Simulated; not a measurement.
# SiCaO4Li2, LDA: a self-consistent calculation at fixed positions

Program: an electronic-structure code (development build), plane waves with its own PAW datasets. The cell is a slab in vacuum. It was generated, and needn't be a real material.

## Input

Lengths are in Å, energies in eV and positions fractional. Keys for the starting density, mixing and convergence are left out.

```yaml
crystal:
  lattice:
    - [4.794442, 0.0, 0.0]
    - [0.551192, -4.742142, 0.0]
    - [0.0, 0.0, 19.2453904]
  atoms:
    - { symbol: Si, position: [0.900866, 0.11673, 0.44439131] }
    - { symbol: Ca, position: [0.434936, 0.57406, 0.4517328] }
    - { symbol: O, position: [0.019567, 0.944515, 0.50610723] }
    - { symbol: O, position: [0.555334, 0.040846, 0.4416642] }
    - { symbol: O, position: [0.526195, 0.468096, 0.5583358] }
    - { symbol: O, position: [0.952076, 0.396764, 0.44263788] }
    - { symbol: Li, position: [0.419826, 0.065418, 0.5401431] }
    - { symbol: Li, position: [0.90907, 0.572476, 0.5293102] }
kpoints:
  mp_grid: { grid: [4, 4, 1], shift: [0.0, 0.0, 0.0] }
magnetization:
  spin_polarized: false
scf:
  occupations: { method: gaussian, width: 0.0116 }
  lower_state_search: "off"
hamiltonian:
  pseudopotentials: { kind: paw }
  xc: lda
efield:
  axis: 3
  dipole_correction: true
basis:
  ecutwfc: 420
```

## Result

- Free energy: -5009.7644 eV per cell, -626.2206 eV per atom (its zero depends on the PAW datasets)
- Energy extrapolated to zero smearing: -5009.7644 eV per cell
- Valence electrons: 44
- k-points at the start of the run: 10
- Spin: not polarised

Electrons near each atom are the smooth valence density's integral over a sphere (radii in Å: Si 1.40, Ca 1.40, O 0.95, Li 1.40). The spheres may overlap, only waves up to 11 Å⁻¹ are summed, and the values aren't ionic charges.

| Atom | Electrons |
|---|---|
| Si 1 | 7.61 |
| Ca 2 | 8.66 |
| O 3 | 5.82 |
| O 4 | 5.67 |
| O 5 | 5.50 |
| O 6 | 5.98 |
| Li 7 | 2.93 |
| Li 8 | 3.42 |

Long-wave Fourier components of the smooth valence density, as its integral over the cell times exp(-iG·r), in electrons:

| h k l | d, Å | Re | Im |
|---|---|---|---|
| 0 0 1 | 19.245 | -41.4 | -4.74 |
| 0 0 2 | 9.623 | 34.4 | 8.43 |
| 0 0 3 | 6.415 | -24.3 | -10.4 |
| 0 0 4 | 4.811 | 13.4 | 10.4 |
| 1 0 0 | 4.762 | -5.34 | 2.22 |
| 0 1 0 | 4.742 | -4.54 | -1.97 |
| 1 0 1 | 4.623 | 5.19 | -2.41 |
| 1 0 -1 | 4.623 | 4.16 | -1.51 |
| 0 1 1 | 4.604 | 3.25 | 1.02 |
| 0 1 -1 | 4.604 | 4.81 | 2.20 |
| 1 0 2 | 4.268 | -3.68 | 1.95 |
| 1 0 -2 | 4.268 | -1.92 | 0.57 |
| 0 1 2 | 4.254 | -1.23 | 0.29 |
| 0 1 -2 | 4.254 | -3.96 | -1.52 |

This state isn't known to be the ground state.
